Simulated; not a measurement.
# SiAs, PBE: a self-consistent calculation at fixed positions

Program: an electronic-structure code (development build), plane waves with its own PAW datasets. The system is an isolated atom, molecule or cluster in a periodic box.

## Input

Lengths are in Å, energies in eV and positions fractional. Keys for the starting density, mixing and convergence are left out.

```yaml
crystal:
  lattice:
    - [10.989675, 0.0, 0.0]
    - [0.0, 10.989675, 0.0]
    - [0.0, 0.0, 10.989675]
  atoms:
    - { symbol: Si, position: [0.5, 0.5, 0.391148327], spin: 1.5 }
    - { symbol: As, position: [0.5, 0.5, 0.608851673], spin: 1.5 }
kpoints:
  mp_grid: { grid: [1, 1, 1], shift: [0.0, 0.0, 0.0] }
magnetization:
  spin_polarized: true
scf:
  occupations: { method: fermi_dirac }
hamiltonian:
  pseudopotentials: { kind: paw }
  xc: pbe
basis:
  ecutwfc: 420
```

## Result

- Free energy: -5487.8616 eV per cell, -2743.9308 eV per atom (its zero depends on the PAW datasets)
- Energy extrapolated to zero smearing: -5487.7883 eV per cell
- Valence electrons: 19
- k-points at the start of the run: 1
- Spin: collinear
- Total spin moment of the cell: about 1.0 μB

Electrons near each atom are the smooth valence density's integral over a sphere (radii in Å: Si 1.40, As 1.40). The spheres may overlap, only waves up to 11 Å⁻¹ are summed, and the values aren't ionic charges. The spin moments are the program's own, from other spheres that don't overlap.

| Atom | Electrons | Spin moment, μB |
|---|---|---|
| Si 1 | 2.77 | 0.05 |
| As 2 | 13.70 | 0.28 |

Long-wave Fourier components of the smooth valence density, as its integral over the cell times exp(-iG·r), in electrons:

| h k l | d, Å | Re | Im |
|---|---|---|---|
| 0 0 1 | 10.990 | -14.0 | 6.94 |
| 0 1 0 | 10.990 | -18.1 | 0.00 |
| 1 0 0 | 10.990 | -18.1 | 0.00 |
| 0 1 1 | 7.771 | 13.3 | -6.81 |
| 0 1 -1 | 7.771 | 13.3 | 6.81 |
| 1 0 1 | 7.771 | 13.3 | -6.81 |
| 1 0 -1 | 7.771 | 13.3 | 6.81 |
| 1 1 0 | 7.771 | 17.2 | 0.00 |
| 1 -1 0 | 7.771 | 17.2 | 0.00 |
| 1 1 1 | 6.345 | -12.7 | 6.69 |
| 1 1 -1 | 6.345 | -12.7 | -6.69 |
| 1 -1 1 | 6.345 | -12.7 | 6.69 |
| 1 -1 -1 | 6.345 | -12.7 | -6.69 |
| 0 0 2 | 5.495 | 3.23 | -10.3 |

This state isn't known to be the ground state.
